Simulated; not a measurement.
# Sr2S2O6, a composed functional: a self-consistent calculation at fixed positions

Program: an electronic-structure code (development build), plane waves with its own PAW datasets. The cell is a known structure type with other elements put in, then strained and with its atoms displaced. It was generated, and needn't be a real material.

## Input

Lengths are in Å, energies in eV and positions fractional. Keys for the starting density, mixing and convergence are left out.

```yaml
crystal:
  lattice:
    - [6.208415, 0.120691, 0.117298]
    - [0.100571, 5.324172, 0.094032]
    - [-1.184316, 0.048508, 4.227369]
  atoms:
    - { symbol: Sr, position: [0.671899, 0.253941, 0.320251] }
    - { symbol: Sr, position: [0.286039, 0.749433, 0.635472] }
    - { symbol: S, position: [0.127972, 0.255868, 0.031512] }
    - { symbol: S, position: [0.852623, 0.746727, 0.948558] }
    - { symbol: O, position: [0.094322, 0.268501, 0.666071] }
    - { symbol: O, position: [0.872553, 0.716462, 0.324886] }
    - { symbol: O, position: [0.349234, 0.493607, 0.214847] }
    - { symbol: O, position: [0.692657, 0.98679, 0.811097] }
    - { symbol: O, position: [0.671613, 0.512873, 0.835218] }
    - { symbol: O, position: [0.305204, 0.009126, 0.162014] }
kpoints:
  mp_grid: { grid: [2, 2, 3], shift: [0, 0, 0] }
magnetization:
  spin_polarized: false
scf:
  occupations: { method: gaussian, width: 0.0427 }
hamiltonian:
  pseudopotentials: { kind: paw }
  xc:
    exchange: pbe
    correlation: pbe
    exx: [{ coeff: 0.375, omega: 0.88 }, { coeff: 0.069 }]
basis:
  ecutwfc: 420
```

## Result

The hybrid ran on the mesh above. Its free energy and density were then corrected to a 3×4×4 mesh, by adding the change that a PBE run showed between the two meshes.

- Free energy: -12305.8130 eV per cell, -1230.5813 eV per atom (its zero depends on the PAW datasets)
- Valence electrons: 68
- k-points at the start of the run: 8
- Spin: not polarised

Electrons near each atom are the smooth valence density's integral over a sphere (radii in Å: Sr 1.40, S 1.32, O 0.95). The spheres may overlap, only waves up to 11 Å⁻¹ are summed, and the values aren't ionic charges.

| Atom | Electrons |
|---|---|
| Sr 1 | 8.10 |
| Sr 2 | 8.04 |
| S 3 | 6.49 |
| S 4 | 6.91 |
| O 5 | 5.82 |
| O 6 | 5.78 |
| O 7 | 5.64 |
| O 8 | 5.83 |
| O 9 | 5.75 |
| O 10 | 5.76 |

Long-wave Fourier components of the smooth valence density, as its integral over the cell times exp(-iG·r), in electrons:

| h k l | d, Å | Re | Im |
|---|---|---|---|
| 1 0 0 | 6.005 | -0.77 | 0.95 |
| 0 1 0 | 5.319 | -2.40 | 0.33 |
| 0 0 1 | 4.247 | 3.56 | -0.99 |
| 1 1 0 | 4.076 | -0.68 | -0.50 |
| 1 0 -1 | 3.972 | 1.98 | -0.70 |
| 1 -1 0 | 3.894 | 1.90 | -1.27 |
| 0 1 1 | 3.375 | -1.68 | 0.62 |
| 0 1 -1 | 3.266 | 4.30 | -2.28 |
| 1 -1 -1 | 3.184 | 17.2 | -0.99 |
| 1 1 -1 | 3.181 | -12.9 | -0.95 |
| 1 0 1 | 3.116 | -4.95 | 4.20 |
| 2 0 0 | 3.003 | -16.6 | -1.13 |
| 2 0 -1 | 2.809 | -15.5 | -0.08 |
| 1 1 1 | 2.748 | 2.24 | -2.42 |

This state isn't known to be the ground state.
